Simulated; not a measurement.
# Ho2Al2F8, PBE: a self-consistent calculation at fixed positions

Program: an electronic-structure code (development build), plane waves with its own PAW datasets. The cell is a known structure type with other elements put in, then strained and with its atoms displaced. It was generated, and needn't be a real material.

## Input

Lengths are in Å, energies in eV and positions fractional. Keys for the starting density, mixing and convergence are left out.

```yaml
crystal:
  lattice:
    - [4.855189, -0.047918, 0.050991]
    - [-0.047918, 4.884095, -0.006398]
    - [0.062326, -0.00782, 6.195572]
  atoms:
    - { symbol: Ho, position: [0.996279, 0.483725, 0.499928] }
    - { symbol: Ho, position: [0.507866, 0.999739, 0.492591] }
    - { symbol: Al, position: [0.002126, 0.018829, 0.996825] }
    - { symbol: Al, position: [0.50853, 0.492372, 0.995877] }
    - { symbol: F, position: [0.29807, 0.783824, 0.018568] }
    - { symbol: F, position: [0.213756, 0.302208, 0.011506] }
    - { symbol: F, position: [0.707272, 0.197492, 0.99343] }
    - { symbol: F, position: [0.798265, 0.693869, 0.009631] }
    - { symbol: F, position: [0.000378, 0.019685, 0.279844] }
    - { symbol: F, position: [0.505725, 0.49235, 0.71078] }
    - { symbol: F, position: [0.004945, 0.974369, 0.721345] }
    - { symbol: F, position: [0.490675, 0.489809, 0.289909] }
kpoints:
  mp_grid: { grid: [4, 4, 3], shift: [0.0, 0.5, 0.5] }
magnetization:
  spin_polarized: false
scf:
  occupations: { method: fermi_dirac }
  lower_state_search: "off"
hamiltonian:
  pseudopotentials: { kind: paw }
  xc: pbe
basis:
  ecutwfc: 420
```

## Result

- Free energy: -30188.3420 eV per cell, -2515.6952 eV per atom (its zero depends on the PAW datasets)
- Energy extrapolated to zero smearing: -30187.6606 eV per cell
- Valence electrons: 104
- k-points at the start of the run: 24
- Spin: not polarised

Electrons near each atom are the smooth valence density's integral over a sphere (radii in Å: Ho 1.40, Al 1.40, F 0.96). The spheres may overlap, only waves up to 11 Å⁻¹ are summed, and the values aren't ionic charges.

| Atom | Electrons |
|---|---|
| Ho 1 | 19.05 |
| Ho 2 | 19.05 |
| Al 3 | 5.63 |
| Al 4 | 5.83 |
| F 5 | 6.84 |
| F 6 | 6.91 |
| F 7 | 6.89 |
| F 8 | 6.86 |
| F 9 | 6.79 |
| F 10 | 6.77 |
| F 11 | 6.78 |
| F 12 | 6.77 |

Long-wave Fourier components of the smooth valence density, as its integral over the cell times exp(-iG·r), in electrons:

| h k l | d, Å | Re | Im |
|---|---|---|---|
| 0 0 1 | 6.195 | -12.7 | -2.16 |
| 0 1 0 | 4.883 | -0.89 | -2.26 |
| 1 0 0 | 4.854 | -0.22 | 0.88 |
| 1 0 1 | 3.859 | -0.85 | -0.43 |
| 0 1 -1 | 3.839 | 0.80 | 2.30 |
| 0 1 1 | 3.831 | -1.01 | 1.18 |
| 1 0 -1 | 3.783 | 1.82 | -1.73 |
| 1 -1 0 | 3.477 | -7.26 | 1.42 |
| 1 1 0 | 3.409 | -6.67 | 0.25 |
| 0 0 2 | 3.097 | 31.1 | -0.81 |
| 1 -1 1 | 3.053 | 24.3 | -0.83 |
| 1 -1 -1 | 3.011 | 19.6 | -1.62 |
| 1 1 1 | 3.003 | 20.7 | 2.55 |
| 1 1 -1 | 2.971 | 22.9 | 0.43 |

This state isn't known to be the ground state.
